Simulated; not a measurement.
# PdHgCl5Rb2, PBE: a self-consistent calculation at fixed positions

Program: an electronic-structure code (development build), plane waves with its own PAW datasets. The cell is a crystal's, with a point defect. It was generated, and needn't be a real material.

## Input

Lengths are in Å, energies in eV and positions fractional. Keys for the starting density, mixing and convergence are left out.

```yaml
crystal:
  lattice:
    - [0.092671, 7.664561, 0.144946]
    - [7.608393, 0.092671, -0.139173]
    - [3.952346, 3.772579, -5.505303]
  atoms:
    - { symbol: Pd, position: [0.977541, 0.989345, 0.020066] }
    - { symbol: Hg, position: [0.491383, 0.504967, 0.000334] }
    - { symbol: Cl, position: [0.294146, 0.278309, 0.435955] }
    - { symbol: Cl, position: [0.716763, 0.708338, 0.576477] }
    - { symbol: Rb, position: [0.750647, 0.225917, 0.526992] }
    - { symbol: Rb, position: [0.24753, 0.748241, 0.498862] }
    - { symbol: Cl, position: [0.223633, 0.768319, 0.015634] }
    - { symbol: Cl, position: [0.778133, 0.780212, 0.009383] }
    - { symbol: Cl, position: [0.756322, 0.224942, 0.000184] }
kpoints:
  mp_grid: { grid: [3, 3, 3], shift: [0.0, 0.5, 0.0] }
magnetization:
  spin_polarized: false
scf:
  occupations: { method: fermi_dirac }
  lower_state_search: "off"
hamiltonian:
  pseudopotentials: { kind: paw }
  xc: pbe
basis:
  ecutwfc: 420
```

## Result

- Free energy: -32727.4893 eV per cell, -3636.3877 eV per atom (its zero depends on the PAW datasets)
- Energy extrapolated to zero smearing: -32727.4276 eV per cell
- Valence electrons: 91
- k-points at the start of the run: 14
- Spin: not polarised

Electrons near each atom are the smooth valence density's integral over a sphere (radii in Å: Pd 1.40, Hg 1.40, Cl 1.28, Rb 1.40). The spheres may overlap, only waves up to 11 Å⁻¹ are summed, and the values aren't ionic charges.

| Atom | Electrons |
|---|---|
| Pd 1 | 17.14 |
| Hg 2 | 18.55 |
| Cl 3 | 6.18 |
| Cl 4 | 6.21 |
| Rb 5 | 7.42 |
| Rb 6 | 7.41 |
| Cl 7 | 6.19 |
| Cl 8 | 6.24 |
| Cl 9 | 6.20 |

Long-wave Fourier components of the smooth valence density, as its integral over the cell times exp(-iG·r), in electrons:

| h k l | d, Å | Re | Im |
|---|---|---|---|
| 1 0 0 | 6.404 | -2.13 | 7.64 |
| 0 1 1 | 6.368 | -0.17 | 5.62 |
| 1 0 1 | 6.175 | -3.16 | 5.64 |
| 0 1 0 | 6.148 | -0.36 | 7.65 |
| 0 0 1 | 5.502 | 26.0 | -1.42 |
| 1 1 1 | 5.465 | 37.0 | 4.00 |
| 1 -1 0 | 5.329 | 24.8 | 2.32 |
| 1 -1 -1 | 3.934 | 26.4 | 3.90 |
| 1 1 0 | 3.879 | 35.5 | 6.50 |
| 1 1 2 | 3.876 | 35.7 | 1.49 |
| 2 0 1 | 3.829 | 34.4 | 3.16 |
| 0 2 1 | 3.801 | 34.9 | 2.49 |
| 1 -1 1 | 3.730 | 25.3 | -0.29 |
| 1 0 -1 | 3.360 | 6.20 | 6.76 |

This state isn't known to be the ground state.
